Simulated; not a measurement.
# CsBr, r2SCAN: a self-consistent calculation at fixed positions

Program: an electronic-structure code (development build), plane waves with its own PAW datasets. The cell is a known structure type with other elements put in, at an estimated volume. It was generated, and needn't be a real material.

## Input

Lengths are in Å, energies in eV and positions fractional. Keys for the starting density, mixing and convergence are left out.

```yaml
crystal:
  lattice:
    - [4.309217, 0.0, 0.0]
    - [0.0, 4.309217, 0.0]
    - [0.0, 0.0, 4.309217]
  atoms:
    - { symbol: Cs, position: [0.0, 0.0, 0.0] }
    - { symbol: Br, position: [0.5, 0.5, 0.5] }
kpoints:
  mp_grid: { grid: [4, 4, 4], shift: [0.5, 0.5, 0.5] }
magnetization:
  spin_polarized: false
scf:
  occupations: { method: fermi_dirac }
  lower_state_search: "off"
hamiltonian:
  pseudopotentials: { kind: paw }
  xc: r2scan
basis:
  ecutwfc: 500
```

## Result

- Free energy: -8482.8372 eV per cell, -4241.4186 eV per atom (its zero depends on the PAW datasets)
- Energy extrapolated to zero smearing: -8482.8372 eV per cell
- Valence electrons: 16
- k-points at the start of the run: 4
- Spin: not polarised

Electrons near each atom are the smooth valence density's integral over a sphere (radii in Å: Cs 1.40, Br 1.40). The spheres may overlap, only waves up to 11 Å⁻¹ are summed, and the values aren't ionic charges.

| Atom | Electrons |
|---|---|
| Cs 1 | 6.68 |
| Br 2 | 6.11 |

Long-wave Fourier components of the smooth valence density, as its integral over the cell times exp(-iG·r), in electrons:

| h k l | d, Å | Re | Im |
|---|---|---|---|
| 0 0 1 | 4.309 | 0.30 | 0.00 |
| 0 1 0 | 4.309 | 0.30 | 0.00 |
| 1 0 0 | 4.309 | 0.30 | 0.00 |
| 0 1 1 | 3.047 | 6.06 | 0.00 |
| 0 1 -1 | 3.047 | 6.06 | 0.00 |
| 1 0 1 | 3.047 | 6.06 | 0.00 |
| 1 0 -1 | 3.047 | 6.06 | 0.00 |
| 1 1 0 | 3.047 | 6.06 | 0.00 |
| 1 -1 0 | 3.047 | 6.06 | 0.00 |
| 1 1 1 | 2.488 | 0.06 | 0.00 |
| 1 1 -1 | 2.488 | 0.06 | 0.00 |
| 1 -1 1 | 2.488 | 0.06 | 0.00 |
| 1 -1 -1 | 2.488 | 0.06 | 0.00 |
| 0 0 2 | 2.155 | 2.04 | 0.00 |

This state isn't known to be the ground state.
